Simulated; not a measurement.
# Cu2As2Mg2S, BLYP: a self-consistent calculation at fixed positions

Program: an electronic-structure code (development build), plane waves with its own PAW datasets. The cell is a crystal's, with a point defect. It was generated, and needn't be a real material.

## Input

Lengths are in Å, energies in eV and positions fractional. Keys for the starting density, mixing and convergence are left out.

```yaml
crystal:
  lattice:
    - [4.166871, -0.082316, -0.022669]
    - [-0.082316, 4.24774, 0.087532]
    - [-0.035701, 0.13785, 6.586217]
  atoms:
    - { symbol: Cu, position: [0.909769, 0.011958, 0.991236] }
    - { symbol: Cu, position: [0.439504, 0.465684, 0.013778] }
    - { symbol: As, position: [0.504314, 0.015361, 0.689716] }
    - { symbol: As, position: [0.008325, 0.523047, 0.317407] }
    - { symbol: Mg, position: [0.529437, 0.047899, 0.239243] }
    - { symbol: Mg, position: [0.989703, 0.399232, 0.699596] }
    - { symbol: S, position: [0.405602, 0.466577, 0.470129] }
kpoints:
  mp_grid: { grid: [4, 4, 3], shift: [0.5, 0.0, 0.5] }
magnetization:
  spin_polarized: false
scf:
  occupations: { method: gaussian, width: 0.27 }
  lower_state_search: "off"
hamiltonian:
  pseudopotentials: { kind: paw }
  xc: blyp
total_charge: -1
basis:
  ecutwfc: 420
```

## Result

- Free energy: -27746.2622 eV per cell, -3963.7517 eV per atom (its zero depends on the PAW datasets)
- Energy extrapolated to zero smearing: -27746.1997 eV per cell
- Valence electrons: 95
- k-points at the start of the run: 24
- Spin: not polarised

Electrons near each atom are the smooth valence density's integral over a sphere (radii in Å: Cu 1.40, As 1.40, Mg 1.40, S 1.32). The spheres may overlap, only waves up to 11 Å⁻¹ are summed, and the values aren't ionic charges.

| Atom | Electrons |
|---|---|
| Cu 1 | 18.57 |
| Cu 2 | 18.53 |
| As 3 | 14.26 |
| As 4 | 14.74 |
| Mg 5 | 9.32 |
| Mg 6 | 9.36 |
| S 7 | 6.11 |

Long-wave Fourier components of the smooth valence density, as its integral over the cell times exp(-iG·r), in electrons:

| h k l | d, Å | Re | Im |
|---|---|---|---|
| 0 0 1 | 6.582 | 17.9 | -1.68 |
| 0 1 0 | 4.243 | -2.24 | -12.3 |
| 1 0 0 | 4.164 | -4.55 | 2.29 |
| 0 1 1 | 3.635 | 10.7 | 7.40 |
| 1 0 -1 | 3.535 | -0.77 | 7.88 |
| 1 0 1 | 3.504 | -3.04 | 1.16 |
| 0 1 -1 | 3.501 | 2.24 | -12.9 |
| 0 0 2 | 3.291 | 4.87 | -4.61 |
| 1 -1 0 | 3.031 | -4.61 | 13.6 |
| 1 1 0 | 2.916 | -4.70 | 18.8 |
| 1 -1 -1 | 2.792 | 36.4 | 9.12 |
| 1 -1 1 | 2.716 | 26.8 | 9.32 |
| 1 1 1 | 2.688 | 39.0 | 13.3 |
| 0 1 2 | 2.654 | -8.65 | -7.22 |

This state isn't known to be the ground state.
